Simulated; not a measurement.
# Si2Sr2, PBE: a self-consistent calculation at fixed positions

Program: an electronic-structure code (development build), plane waves with its own PAW datasets. The cell is a known structure type with other elements put in, at an estimated volume. It was generated, and needn't be a real material.

## Input

Lengths are in Å, energies in eV and positions fractional. Keys for the starting density, mixing and convergence are left out.

```yaml
crystal:
  lattice:
    - [4.81191, 0.0, 0.0]
    - [2.405955, -5.727932, 0.0]
    - [0.0, 0.0, -3.906093]
  atoms:
    - { symbol: Si, position: [0.558, 0.884, 0.25] }
    - { symbol: Si, position: [0.442, 0.116, 0.75] }
    - { symbol: Sr, position: [0.858, 0.284, 0.25] }
    - { symbol: Sr, position: [0.142, 0.716, 0.75] }
kpoints:
  mp_grid: { grid: [4, 3, 5], shift: [0.0, 0.0, 0.5] }
magnetization:
  spin_polarized: false
scf:
  occupations: { method: fermi_dirac, width: 0.0205 }
  lower_state_search: "off"
hamiltonian:
  pseudopotentials: { kind: paw }
  xc: pbe
basis:
  ecutwfc: 420
```

## Result

- Free energy: -8361.8389 eV per cell, -2090.4597 eV per atom (its zero depends on the PAW datasets)
- Energy extrapolated to zero smearing: -8361.8377 eV per cell
- Valence electrons: 28
- k-points at the start of the run: 21
- Spin: not polarised

Electrons near each atom are the smooth valence density's integral over a sphere (radii in Å: Si 1.40, Sr 1.40). The spheres may overlap, only waves up to 11 Å⁻¹ are summed, and the values aren't ionic charges.

| Atom | Electrons |
|---|---|
| Si 1 | 3.40 |
| Si 2 | 3.40 |
| Sr 3 | 8.08 |
| Sr 4 | 8.08 |

Long-wave Fourier components of the smooth valence density, as its integral over the cell times exp(-iG·r), in electrons:

| h k l | d, Å | Re | Im |
|---|---|---|---|
| 0 1 0 | 5.728 | 1.17 | 0.00 |
| 1 0 0 | 4.436 | 4.07 | 0.00 |
| 1 1 0 | 4.436 | 4.07 | 0.00 |
| 0 1 1 | 3.227 | -7.78 | 0.00 |
| 0 1 -1 | 3.227 | 7.78 | 0.00 |
| 1 2 0 | 2.991 | -9.18 | 0.00 |
| 1 -1 0 | 2.991 | -9.18 | 0.00 |
| 1 0 1 | 2.932 | 7.82 | 0.00 |
| 1 0 -1 | 2.932 | -7.82 | 0.00 |
| 1 1 1 | 2.932 | -7.81 | 0.00 |
| 1 1 -1 | 2.932 | 7.81 | 0.00 |
| 0 2 0 | 2.864 | -8.01 | 0.00 |
| 2 1 0 | 2.406 | 7.34 | 0.00 |
| 1 2 1 | 2.375 | -3.52 | 0.00 |

This state isn't known to be the ground state.
